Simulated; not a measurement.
# LuRhF6, PBE with spin-orbit coupling: a self-consistent calculation at fixed positions

Program: an electronic-structure code (development build), plane waves with its own PAW datasets. The cell is a known structure type with other elements put in, then strained and with its atoms displaced. It was generated, and needn't be a real material.

## Input

Lengths are in Å, energies in eV and positions fractional. Keys for the starting density, mixing and convergence are left out.

```yaml
crystal:
  lattice:
    - [2.643235, 4.609117, -0.012895]
    - [-2.660533, 4.619105, -0.023801]
    - [0.015584, -3.095148, 4.754939]
  atoms:
    - { symbol: Lu, position: [0.48674, 0.516795, 0.504488] }
    - { symbol: Rh, position: [0.008102, 0.991949, 0.982383] }
    - { symbol: F, position: [0.237441, 0.877135, 0.755975] }
    - { symbol: F, position: [0.62754, 0.244342, 0.762051] }
    - { symbol: F, position: [0.884178, 0.620554, 0.749215] }
    - { symbol: F, position: [0.752302, 0.098857, 0.218046] }
    - { symbol: F, position: [0.369004, 0.771802, 0.24667] }
    - { symbol: F, position: [0.113593, 0.363114, 0.23612] }
kpoints:
  mp_grid: { grid: [4, 4, 4], shift: [0.5, 0.5, 0.0] }
magnetization:
  noncollinear: true
  spin_orbit: true
scf:
  occupations: { method: cold, width: 0.2803 }
hamiltonian:
  pseudopotentials: { kind: paw_fr }
  xc: pbe
basis:
  ecutwfc: 420
```

## Result

- Free energy: -26009.4208 eV per cell, -3251.1776 eV per atom (its zero depends on the PAW datasets)
- Energy extrapolated to zero smearing: -26009.4208 eV per cell
- Valence electrons: 84
- k-points at the start of the run: 32
- Spin: spinor wavefunctions, with every site's spin moment under 0.01 μB

Electrons near each atom are the smooth valence density's integral over a sphere (radii in Å: Lu 1.40, Rh 1.40, F 0.96). The spheres may overlap, only waves up to 11 Å⁻¹ are summed, and the values aren't ionic charges.

| Atom | Electrons |
|---|---|
| Lu 1 | 23.14 |
| Rh 2 | 16.63 |
| F 3 | 6.81 |
| F 4 | 6.73 |
| F 5 | 6.73 |
| F 6 | 6.69 |
| F 7 | 6.73 |
| F 8 | 6.73 |

Long-wave Fourier components of the smooth valence density, as its integral over the cell times exp(-iG·r), in electrons:

| h k l | d, Å | Re | Im |
|---|---|---|---|
| 0 0 1 | 4.743 | -4.53 | 2.16 |
| 1 1 -1 | 4.399 | -4.95 | -1.87 |
| 0 1 0 | 4.372 | -4.96 | 2.99 |
| 1 0 0 | 4.369 | -5.65 | -2.30 |
| 0 1 -1 | 3.880 | 36.9 | -1.94 |
| 1 0 -1 | 3.858 | 36.2 | 0.76 |
| 1 1 0 | 3.857 | 35.8 | -0.56 |
| 1 1 -2 | 2.828 | 21.9 | -1.60 |
| 1 0 1 | 2.811 | 22.3 | 2.49 |
| 0 1 1 | 2.805 | 23.1 | -3.11 |
| 1 2 -1 | 2.665 | 12.0 | -2.31 |
| 2 1 -1 | 2.657 | 10.1 | -0.69 |
| 1 -1 0 | 2.652 | 10.6 | 1.83 |
| 0 1 -2 | 2.429 | -6.76 | -0.56 |

This state isn't known to be the ground state.
